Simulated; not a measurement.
# Be3Te3Ga4YLi, a composed functional: a self-consistent calculation at fixed positions

Program: an electronic-structure code (development build), plane waves with its own PAW datasets. The cell is a stack of two films. It was generated, and needn't be a real material.

## Input

Lengths are in Å, energies in eV and positions fractional. Keys for the starting density, mixing and convergence are left out.

```yaml
crystal:
  lattice:
    - [4.13716, 0.000122, -0.016735]
    - [0.000183, 6.308841, 0.025095]
    - [-0.041326, 0.041114, 10.40899]
  atoms:
    - { symbol: Be, position: [0.523111, 0.375541, 0.074906] }
    - { symbol: Be, position: [0.055225, 0.865417, 0.260758] }
    - { symbol: Be, position: [0.539655, 0.359299, 0.411532] }
    - { symbol: Te, position: [0.042421, 0.632217, 0.081447] }
    - { symbol: Te, position: [0.521488, 0.139289, 0.243909] }
    - { symbol: Te, position: [0.048442, 0.618751, 0.402192] }
    - { symbol: Ga, position: [0.989866, 0.253964, 0.615326] }
    - { symbol: Ga, position: [0.981468, 0.817352, 0.605516] }
    - { symbol: Ga, position: [0.006616, 0.339119, 0.903645] }
    - { symbol: Ga, position: [0.987768, 0.735113, 0.895864] }
    - { symbol: "Y", position: [0.493154, 0.044343, 0.7625] }
    - { symbol: Li, position: [0.488917, 0.541158, 0.764148] }
kpoints:
  mp_grid: { grid: [4, 3, 2], shift: [0.5, 0.5, 0.0] }
magnetization:
  spin_polarized: false
scf:
  occupations: { method: fermi_dirac, width: 0.1273 }
  lower_state_search: "off"
hamiltonian:
  pseudopotentials: { kind: paw }
  xc:
    exchange: { pbe: { weight: 1.0, kappa: 1.092, mu: 0.2174 } }
    correlation: lyp
basis:
  ecutwfc: 420
```

## Result

- Free energy: -40405.3577 eV per cell, -3367.1131 eV per atom (its zero depends on the PAW datasets)
- Energy extrapolated to zero smearing: -40405.1920 eV per cell
- Valence electrons: 120
- k-points at the start of the run: 12
- Spin: not polarised

Electrons near each atom are the smooth valence density's integral over a sphere (radii in Å: Be 1.31, Te 1.40, Ga 1.40, Y 1.40, Li 1.40). The spheres may overlap, only waves up to 11 Å⁻¹ are summed, and the values aren't ionic charges.

| Atom | Electrons |
|---|---|
| Be 1 | 1.73 |
| Be 2 | 2.01 |
| Be 3 | 1.69 |
| Te 4 | 14.67 |
| Te 5 | 14.32 |
| Te 6 | 14.37 |
| Ga 7 | 11.92 |
| Ga 8 | 12.04 |
| Ga 9 | 12.09 |
| Ga 10 | 12.72 |
| Y 11 | 8.89 |
| Li 12 | 2.65 |

Long-wave Fourier components of the smooth valence density, as its integral over the cell times exp(-iG·r), in electrons:

| h k l | d, Å | Re | Im |
|---|---|---|---|
| 0 0 1 | 10.409 | 3.40 | 8.89 |
| 0 1 0 | 6.309 | -8.29 | 6.82 |
| 0 1 1 | 5.414 | -7.39 | 7.78 |
| 0 1 -1 | 5.376 | -9.76 | -3.70 |
| 0 0 2 | 5.204 | -1.37 | 1.52 |
| 1 0 0 | 4.137 | 42.6 | -3.16 |
| 0 1 2 | 4.030 | -24.9 | 5.15 |
| 0 1 -2 | 3.999 | -17.7 | 27.5 |
| 1 0 -1 | 3.855 | 3.43 | -17.0 |
| 1 0 1 | 3.834 | -2.57 | 15.0 |
| 0 0 3 | 3.470 | 3.76 | 16.8 |
| 1 1 0 | 3.460 | -21.5 | 30.9 |
| 1 -1 0 | 3.459 | -29.8 | -20.5 |
| 1 -1 -1 | 3.294 | 4.67 | -15.5 |

This state isn't known to be the ground state.
